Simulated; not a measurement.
# SmFe5, PBE: a self-consistent calculation at fixed positions

Program: an electronic-structure code (development build), plane waves with its own PAW datasets. The cell matches entry 1522578 of the Crystallography Open Database, at 0.996 times its volume per atom.

## Input

Lengths are in Å, energies in eV and positions fractional. Keys for the starting density, mixing and convergence are left out.

```yaml
crystal:
  lattice:
    - [4.95295293, 0.0, 0.0]
    - [-2.47647646, 4.28938705, 0.0]
    - [0.0, 0.0, 4.14410376]
  atoms:
    - { symbol: Sm, position: [0.0, 0.0, 0.0], spin: 5.0 }
    - { symbol: Fe, position: [0.3333, 0.6667, 0.0], spin: -4.0 }
    - { symbol: Fe, position: [0.6666, 0.3333, 0.0], spin: 4.0 }
    - { symbol: Fe, position: [0.5, 0.0, 0.5], spin: -4.0 }
    - { symbol: Fe, position: [0.5, 0.5, 0.5], spin: 4.0 }
    - { symbol: Fe, position: [0.0, 0.5, 0.5], spin: -4.0 }
kpoints:
  mp_grid: { grid: [4, 4, 4], shift: [0.0, 0.0, 0.0] }
magnetization:
  spin_polarized: true
scf:
  occupations: { method: cold, width: 0.0102 }
hamiltonian:
  pseudopotentials: { kind: paw }
  xc: pbe
basis:
  ecutwfc: 420
```

## Result

- Free energy: -30646.4022 eV per cell, -5107.7337 eV per atom (its zero depends on the PAW datasets)
- Energy extrapolated to zero smearing: -30646.4020 eV per cell
- Valence electrons: 96
- k-points at the start of the run: 30
- Spin: collinear
- Total spin moment of the cell: about -5.0 μB

Electrons near each atom are the smooth valence density's integral over a sphere (radii in Å: Sm 1.40, Fe 1.40). The spheres may overlap, only waves up to 11 Å⁻¹ are summed, and the values aren't ionic charges. The spin moments are the program's own, from other spheres that don't overlap.

| Atom | Electrons | Spin moment, μB |
|---|---|---|
| Sm 1 | 13.87 | 5.44 |
| Fe 2 | 15.83 | -2.31 |
| Fe 3 | 15.83 | -2.31 |
| Fe 4 | 15.89 | -2.15 |
| Fe 5 | 15.89 | -2.15 |
| Fe 6 | 15.89 | -2.15 |

Long-wave Fourier components of the smooth valence density, as its integral over the cell times exp(-iG·r), in electrons:

| h k l | d, Å | Re | Im |
|---|---|---|---|
| 0 1 0 | 4.289 | -15.3 | 0.00 |
| 1 0 0 | 4.289 | -15.4 | 0.00 |
| 1 -1 0 | 4.289 | -15.4 | 0.00 |
| 0 0 1 | 4.144 | -2.00 | 0.00 |
| 0 1 1 | 2.980 | 8.66 | 0.00 |
| 0 1 -1 | 2.980 | 8.66 | 0.00 |
| 1 0 1 | 2.980 | 8.65 | 0.00 |
| 1 0 -1 | 2.980 | 8.65 | 0.00 |
| 1 -1 1 | 2.980 | 8.65 | 0.00 |
| 1 -1 -1 | 2.980 | 8.65 | 0.00 |
| 1 1 0 | 2.477 | 17.1 | 0.01 |
| 1 -2 0 | 2.477 | 17.1 | 0.01 |
| 2 -1 0 | 2.477 | 17.1 | 0.01 |
| 0 2 0 | 2.145 | 23.5 | 0.00 |

This state isn't known to be the ground state. An open f shell has many self-consistent states, and a run often ends in a higher one.
